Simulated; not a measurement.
# VCl2, r2SCAN with spin-orbit coupling: a self-consistent calculation at fixed positions

Program: an electronic-structure code (development build), plane waves with its own PAW datasets. The cell is a known structure type with other elements put in, at an estimated volume. It was generated, and needn't be a real material.

## Input

Lengths are in Å, energies in eV and positions fractional. Keys for the starting density, mixing and convergence are left out.

```yaml
crystal:
  lattice:
    - [3.610204, 0.0, 0.0]
    - [-1.805102, 3.12653, 0.0]
    - [0.0, -2.08435, 5.887934]
  atoms:
    - { symbol: V, position: [0.0, 0.0, 0.0], spin: 2, spin_axis: [0.10984, -0.74724, -0.65542] }
    - { symbol: Cl, position: [0.25, 0.5, 0.75] }
    - { symbol: Cl, position: [0.75, 0.5, 0.25] }
kpoints:
  mp_grid: { grid: [6, 6, 3], shift: [0.0, 0.0, 0.0] }
magnetization:
  noncollinear: true
  spin_orbit: true
scf:
  occupations: { method: fermi_dirac, width: 0.0164 }
hamiltonian:
  pseudopotentials: { kind: paw_fr }
  xc: r2scan
basis:
  ecutwfc: 500
```

## Result

- Free energy: -5087.5045 eV per cell, -1695.8348 eV per atom (its zero depends on the PAW datasets)
- Energy extrapolated to zero smearing: -5087.5045 eV per cell
- Valence electrons: 27
- k-points at the start of the run: 56
- Spin: spinor wavefunctions
- Total spin moment of the cell: about (0.3, -2.2, -2.0) μB

Electrons near each atom are the smooth valence density's integral over a sphere (radii in Å: V 1.40, Cl 1.28). The spheres may overlap, only waves up to 11 Å⁻¹ are summed, and the values aren't ionic charges. The spin moments are the program's own, under a smooth weight round each atom that overlaps its neighbours', so an atom can show some of a neighbour's spin and they needn't add up to the total.

| Atom | Electrons | Spin moment (x, y, z), μB |
|---|---|---|
| V 1 | 11.84 | 0.27, -1.81, -1.59 |
| Cl 2 | 6.26 | 0.01, -0.04, -0.03 |
| Cl 3 | 6.26 | 0.01, -0.04, -0.03 |

Long-wave Fourier components of the smooth valence density, as the integral over the cell of the density times exp(-iG·r), in electrons:

| h k l | d, Å | Re | Im |
|---|---|---|---|
| 0 0 1 | 5.888 | 11.2 | 0.00 |
| 0 1 -1 | 3.079 | 8.47 | 0.00 |
| 1 0 0 | 3.079 | 8.47 | 0.00 |
| 1 -1 0 | 3.079 | 8.47 | 0.00 |
| 0 1 0 | 2.947 | 1.41 | 0.00 |
| 1 0 -1 | 2.947 | 1.41 | 0.00 |
| 1 -1 1 | 2.947 | 1.41 | 0.00 |
| 0 0 2 | 2.944 | 1.47 | 0.00 |
| 1 0 1 | 2.552 | 12.7 | 0.00 |
| 1 -1 -1 | 2.552 | 12.7 | 0.00 |
| 0 1 -2 | 2.552 | 12.7 | 0.00 |
| 0 1 1 | 2.341 | 6.78 | 0.00 |
| 1 0 -2 | 2.341 | 6.78 | 0.00 |
| 1 -1 2 | 2.341 | 6.78 | 0.00 |

This state isn't known to be the ground state.
